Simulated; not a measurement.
# FeSnAg2S4, a composed functional: a self-consistent calculation at fixed positions

Program: an electronic-structure code (development build), plane waves with its own PAW datasets. The cell is strained, with displaced atoms. It was generated, and needn't be a real material.

## Input

Lengths are in Å, energies in eV and positions fractional. Keys for the starting density, mixing and convergence are left out.

```yaml
crystal:
  lattice:
    - [0.021474, 5.756502, -0.022663]
    - [5.784845, 0.021474, 0.007444]
    - [2.896052, 2.910624, -5.503479]
  atoms:
    - { symbol: Fe, position: [0.986789, 0.037754, 0.002984] }
    - { symbol: Sn, position: [0.448017, 0.472564, 0.035103] }
    - { symbol: Ag, position: [0.289361, 0.79625, 0.431718] }
    - { symbol: Ag, position: [0.666991, 0.2597, 0.541598] }
    - { symbol: S, position: [0.412601, 0.400353, 0.753254] }
    - { symbol: S, position: [0.564244, 0.080736, 0.354904] }
    - { symbol: S, position: [0.866505, 0.864017, 0.768164] }
    - { symbol: S, position: [0.109593, 0.602999, 0.28593] }
kpoints:
  mp_grid: { grid: [4, 4, 4], shift: [0.0, 0.5, 0.5] }
magnetization:
  spin_polarized: false
scf:
  occupations: { method: fermi_dirac }
  lower_state_search: "off"
hamiltonian:
  pseudopotentials: { kind: paw }
  xc: { exchange: r2scan, correlation: pbe }
basis:
  ecutwfc: 500
```

## Result

- Free energy: -29350.1913 eV per cell, -3668.7739 eV per atom (its zero depends on the PAW datasets)
- Energy extrapolated to zero smearing: -29350.1632 eV per cell
- Valence electrons: 92
- k-points at the start of the run: 32
- Spin: not polarised

Electrons near each atom are the smooth valence density's integral over a sphere (radii in Å: Fe 1.40, Sn 1.40, Ag 1.40, S 1.32). The spheres may overlap, only waves up to 11 Å⁻¹ are summed, and the values aren't ionic charges.

| Atom | Electrons |
|---|---|
| Fe 1 | 14.88 |
| Sn 2 | 12.29 |
| Ag 3 | 18.55 |
| Ag 4 | 18.59 |
| S 5 | 5.92 |
| S 6 | 5.85 |
| S 7 | 5.25 |
| S 8 | 5.50 |

Long-wave Fourier components of the smooth valence density, as its integral over the cell times exp(-iG·r), in electrons:

| h k l | d, Å | Re | Im |
|---|---|---|---|
| 0 0 1 | 5.496 | -9.06 | -4.29 |
| 0 1 0 | 5.125 | 5.97 | -4.39 |
| 1 0 1 | 5.116 | 3.74 | -1.03 |
| 0 1 1 | 5.114 | 8.56 | -2.88 |
| 1 0 0 | 5.083 | -10.2 | -4.07 |
| 1 1 1 | 4.096 | -7.09 | 0.82 |
| 1 -1 0 | 4.065 | -5.31 | -3.90 |
| 1 1 2 | 3.290 | 42.2 | -9.65 |
| 1 -1 1 | 3.280 | 47.7 | 24.8 |
| 1 1 0 | 3.278 | 41.0 | 12.7 |
| 1 -1 -1 | 3.257 | 43.1 | 0.86 |
| 1 0 2 | 3.102 | 9.49 | 3.26 |
| 0 1 -1 | 3.099 | -8.36 | -1.75 |
| 0 1 2 | 3.092 | -8.79 | -0.75 |

This state isn't known to be the ground state.
